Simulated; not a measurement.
# Ag4O4Ni2, PBE +U: a self-consistent calculation at fixed positions

Program: an electronic-structure code (development build), plane waves with its own PAW datasets. The cell matches entry 1528977 of the Crystallography Open Database, at 1.041 times its volume per atom.

## Input

Lengths are in Å, energies in eV and positions fractional. Keys for the starting density, mixing and convergence are left out.

```yaml
crystal:
  lattice:
    - [2.954183, 0.0, 0.0]
    - [-1.477092, 2.5584, 0.0]
    - [-2.954184, 1.7056, 16.277794]
  atoms:
    - { symbol: Ag, position: [0.2137, 0.7863, 0.32055] }
    - { symbol: Ag, position: [0.2137, 0.7863, 0.82055] }
    - { symbol: Ag, position: [0.7863, 0.2137, 0.17945] }
    - { symbol: Ag, position: [0.7863, 0.2137, 0.67945] }
    - { symbol: O, position: [0.3762, 0.6238, 0.0643] }
    - { symbol: O, position: [0.3762, 0.6238, 0.5643] }
    - { symbol: O, position: [0.6238, 0.3762, 0.4357] }
    - { symbol: O, position: [0.6238, 0.3762, 0.9357] }
    - { symbol: Ni, position: [0.0, 0.0, 0.0], spin: 2.0 }
    - { symbol: Ni, position: [0.0, 0.0, 0.5], spin: 2.0 }
kpoints:
  mp_grid: { grid: [7, 7, 2], shift: [0.5, 0.5, 0.5] }
magnetization:
  spin_polarized: true
scf:
  occupations: { method: cold, width: 0.0162 }
hamiltonian:
  pseudopotentials: { kind: paw }
  xc: pbe
  hubbard:
    projectors: all-electron-ortho-atomic
    sites: [{ species: Ni, l: d, u: 2.95, j: 0.42 }]
    double_counting: amf
basis:
  ecutwfc: 420
```

## Result

- Free energy: -44306.8914 eV per cell, -4430.6891 eV per atom (its zero depends on the PAW datasets)
- Energy extrapolated to zero smearing: -44306.8914 eV per cell
- Valence electrons: 136
- k-points at the start of the run: 28
- Spin: collinear
- Total spin moment of the cell: about 2.0 μB

Electrons near each atom are the smooth valence density's integral over a sphere (radii in Å: Ag 1.40, O 0.95, Ni 1.38). The spheres may overlap, only waves up to 11 Å⁻¹ are summed, and the values aren't ionic charges. The spin moments are the program's own, from other spheres that don't overlap.

| Atom | Electrons | Spin moment, μB |
|---|---|---|
| Ag 1 | 17.99 | 0.00 |
| Ag 2 | 17.99 | 0.00 |
| Ag 3 | 17.99 | 0.00 |
| Ag 4 | 17.99 | 0.00 |
| O 5 | 5.59 | -0.05 |
| O 6 | 5.59 | -0.05 |
| O 7 | 5.59 | -0.05 |
| O 8 | 5.59 | -0.05 |
| Ni 9 | 18.05 | 1.04 |
| Ni 10 | 18.05 | 1.04 |

Long-wave Fourier components of the smooth valence density, as its integral over the cell times exp(-iG·r), in electrons:

| h k l | d, Å | Re | Im |
|---|---|---|---|
| 0 0 2 | 8.139 | 5.13 | 0.00 |
| 0 0 4 | 4.069 | 17.4 | 0.00 |
| 0 0 6 | 2.713 | 54.3 | 0.00 |
| 1 -1 -2 | 2.545 | 23.5 | 0.00 |
| 1 0 0 | 2.545 | 23.5 | 0.00 |
| 0 1 0 | 2.545 | 23.5 | 0.00 |
| 1 0 -2 | 2.504 | -14.3 | 0.00 |
| 1 -1 0 | 2.504 | -14.3 | 0.00 |
| 0 1 2 | 2.504 | -14.3 | 0.00 |
| 1 -1 -4 | 2.360 | 33.9 | 0.00 |
| 0 1 -2 | 2.360 | 34.0 | 0.00 |
| 1 0 2 | 2.360 | 34.0 | 0.00 |
| 1 0 -4 | 2.266 | 68.8 | 0.00 |
| 0 1 4 | 2.266 | 68.8 | 0.00 |

This state isn't known to be the ground state.
